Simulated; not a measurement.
# Fe6Au4Si6, a composed functional: a self-consistent calculation at fixed positions

Program: an electronic-structure code (development build), plane waves with its own PAW datasets. The cell is a known structure type with other elements put in, then strained and with its atoms displaced. It was generated, and needn't be a real material.

## Input

Lengths are in Å, energies in eV and positions fractional. Keys for the starting density, mixing and convergence are left out.

```yaml
crystal:
  lattice:
    - [4.891697, 0.029755, 0.066746]
    - [-1.256797, 6.372003, 0.00522]
    - [-2.076196, -1.958238, 7.28226]
  atoms:
    - { symbol: Fe, position: [0.039027, 0.297244, 0.409641] }
    - { symbol: Fe, position: [0.97043, 0.706662, 0.595378] }
    - { symbol: Fe, position: [0.128155, 0.313105, 0.054452] }
    - { symbol: Fe, position: [0.87741, 0.681878, 0.946378] }
    - { symbol: Fe, position: [0.367049, 0.024917, 0.228051] }
    - { symbol: Fe, position: [0.632319, 0.968825, 0.769939] }
    - { symbol: Au, position: [0.068452, 0.653941, 0.28147] }
    - { symbol: Au, position: [0.937554, 0.357453, 0.729385] }
    - { symbol: Au, position: [0.405484, 0.676165, 0.041151] }
    - { symbol: Au, position: [0.591672, 0.324827, 0.959752] }
    - { symbol: Si, position: [0.275353, 0.050038, 0.547472] }
    - { symbol: Si, position: [0.724389, 0.95613, 0.461639] }
    - { symbol: Si, position: [0.539296, 0.413341, 0.347598] }
    - { symbol: Si, position: [0.46888, 0.581558, 0.662724] }
    - { symbol: Si, position: [0.820673, 0.024983, 0.116679] }
    - { symbol: Si, position: [0.175241, 0.985957, 0.88454] }
kpoints:
  mp_grid: { grid: [4, 3, 3], shift: [0.0, 0.0, 0.0] }
magnetization:
  spin_polarized: false
scf:
  occupations: { method: fermi_dirac }
  lower_state_search: "off"
hamiltonian:
  pseudopotentials: { kind: paw }
  xc: { exchange: pbe, correlation: pbe }
basis:
  ecutwfc: 420
```

## Result

- Free energy: -83293.9142 eV per cell, -5205.8696 eV per atom (its zero depends on the PAW datasets)
- Energy extrapolated to zero smearing: -83293.6506 eV per cell
- Valence electrons: 196
- k-points at the start of the run: 19
- Spin: not polarised

Electrons near each atom are the smooth valence density's integral over a sphere (radii in Å: Fe 1.40, Au 1.40, Si 1.40). The spheres may overlap, only waves up to 11 Å⁻¹ are summed, and the values aren't ionic charges.

| Atom | Electrons |
|---|---|
| Fe 1 | 15.82 |
| Fe 2 | 15.82 |
| Fe 3 | 16.12 |
| Fe 4 | 16.11 |
| Fe 5 | 15.96 |
| Fe 6 | 15.96 |
| Au 7 | 17.96 |
| Au 8 | 18.00 |
| Au 9 | 18.13 |
| Au 10 | 18.15 |
| Si 11 | 3.43 |
| Si 12 | 3.41 |
| Si 13 | 3.26 |
| Si 14 | 3.29 |
| Si 15 | 3.55 |
| Si 16 | 3.60 |

Long-wave Fourier components of the smooth valence density, as its integral over the cell times exp(-iG·r), in electrons:

| h k l | d, Å | Re | Im |
|---|---|---|---|
| 0 0 1 | 7.317 | 30.2 | 0.71 |
| 0 1 0 | 6.170 | -19.8 | 0.86 |
| 0 1 -1 | 5.448 | -11.6 | 0.23 |
| 1 0 0 | 4.582 | 27.0 | -1.79 |
| 1 0 -1 | 4.549 | 10.4 | -0.33 |
| 0 1 1 | 4.219 | -8.02 | -1.78 |
| 1 -1 0 | 4.216 | -30.2 | -0.56 |
| 1 -1 -1 | 3.829 | 13.4 | 0.11 |
| 0 0 2 | 3.658 | 5.09 | 0.81 |
| 0 1 -2 | 3.569 | -37.7 | 0.21 |
| 1 1 -1 | 3.514 | 14.4 | 0.27 |
| 1 -1 1 | 3.499 | 3.37 | -0.31 |
| 1 0 1 | 3.444 | -65.4 | 1.13 |
| 1 0 -2 | 3.402 | 12.4 | -1.91 |

This state isn't known to be the ground state.
